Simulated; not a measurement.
# FeO3Ba, a composed functional: a self-consistent calculation at fixed positions

Program: an electronic-structure code (development build), plane waves with its own PAW datasets. The cell is strained, with displaced atoms. It was generated, and needn't be a real material.

## Input

Lengths are in Å, energies in eV and positions fractional. Keys for the starting density, mixing and convergence are left out.

```yaml
crystal:
  lattice:
    - [4.119856, 0.038814, 0.100226]
    - [0.038814, 4.086727, 0.036447]
    - [0.100226, 0.036447, 4.060351]
  atoms:
    - { symbol: Fe, position: [0.522654, 0.54443, 0.52536], spin: 4.0 }
    - { symbol: O, position: [0.485822, 0.460076, 0.021311] }
    - { symbol: O, position: [0.025513, 0.497277, 0.500122] }
    - { symbol: O, position: [0.499054, 0.971329, 0.522074] }
    - { symbol: Ba, position: [0.986567, 0.984701, 0.994039] }
kpoints:
  mp_grid: { grid: [3, 3, 3], shift: [0, 0, 0] }
magnetization:
  spin_polarized: true
scf:
  occupations: { method: methfessel_paxton, width: 0.1084 }
hamiltonian:
  pseudopotentials: { kind: paw }
  xc:
    exchange: hjs_pbesol
    correlation: pbesol
    exx: { coeff: 0.194, omega: 0.29 }
basis:
  ecutwfc: 420
```

## Result

The hybrid ran on the mesh above. Its free energy and density were then corrected to a 5×5×5 mesh, by adding the change that a PBEsol run showed between the two meshes.

- Free energy: -12027.2273 eV per cell, -2405.4455 eV per atom (its zero depends on the PAW datasets)
- Valence electrons: 44
- k-points at the start of the run: 14
- Spin: collinear
- Total spin moment of the cell: about 4.0 μB

Electrons near each atom are the smooth valence density's integral over a sphere (radii in Å: Fe 1.40, O 0.95, Ba 1.40). The spheres may overlap, only waves up to 11 Å⁻¹ are summed, and the values aren't ionic charges. The spin moments are the program's own, from other spheres that don't overlap.

| Atom | Electrons | Spin moment, μB |
|---|---|---|
| Fe 1 | 15.94 | 3.25 |
| O 2 | 5.58 | 0.04 |
| O 3 | 5.58 | 0.01 |
| O 4 | 5.65 | 0.15 |
| Ba 5 | 7.38 | 0.00 |

Long-wave Fourier components of the smooth valence density, as the integral over the cell of the density times exp(-iG·r), in electrons:

| h k l | d, Å | Re | Im |
|---|---|---|---|
| 1 0 0 | 4.116 | -12.5 | 0.94 |
| 0 1 0 | 4.086 | -12.1 | 3.63 |
| 0 0 1 | 4.056 | -12.4 | 2.25 |
| 1 0 1 | 2.962 | 9.37 | -2.55 |
| 1 1 0 | 2.926 | 8.63 | -2.66 |
| 0 1 1 | 2.904 | 8.67 | -4.89 |
| 1 -1 0 | 2.873 | 9.58 | 2.32 |
| 0 1 -1 | 2.854 | 10.0 | -4.08 |
| 1 0 -1 | 2.821 | 9.53 | 0.68 |
| 1 1 1 | 2.428 | 5.13 | 6.27 |
| 1 -1 1 | 2.369 | 3.01 | -2.63 |
| 1 1 -1 | 2.322 | 2.88 | 5.04 |
| 1 -1 -1 | 2.321 | 3.54 | -3.75 |
| 2 0 0 | 2.058 | 18.4 | -2.63 |

This state isn't known to be the ground state. The atoms' spin moments are those before the correction to the finer mesh. A hybrid can settle in a wrong state on a partly filled d or f shell, so these values are doubtful.
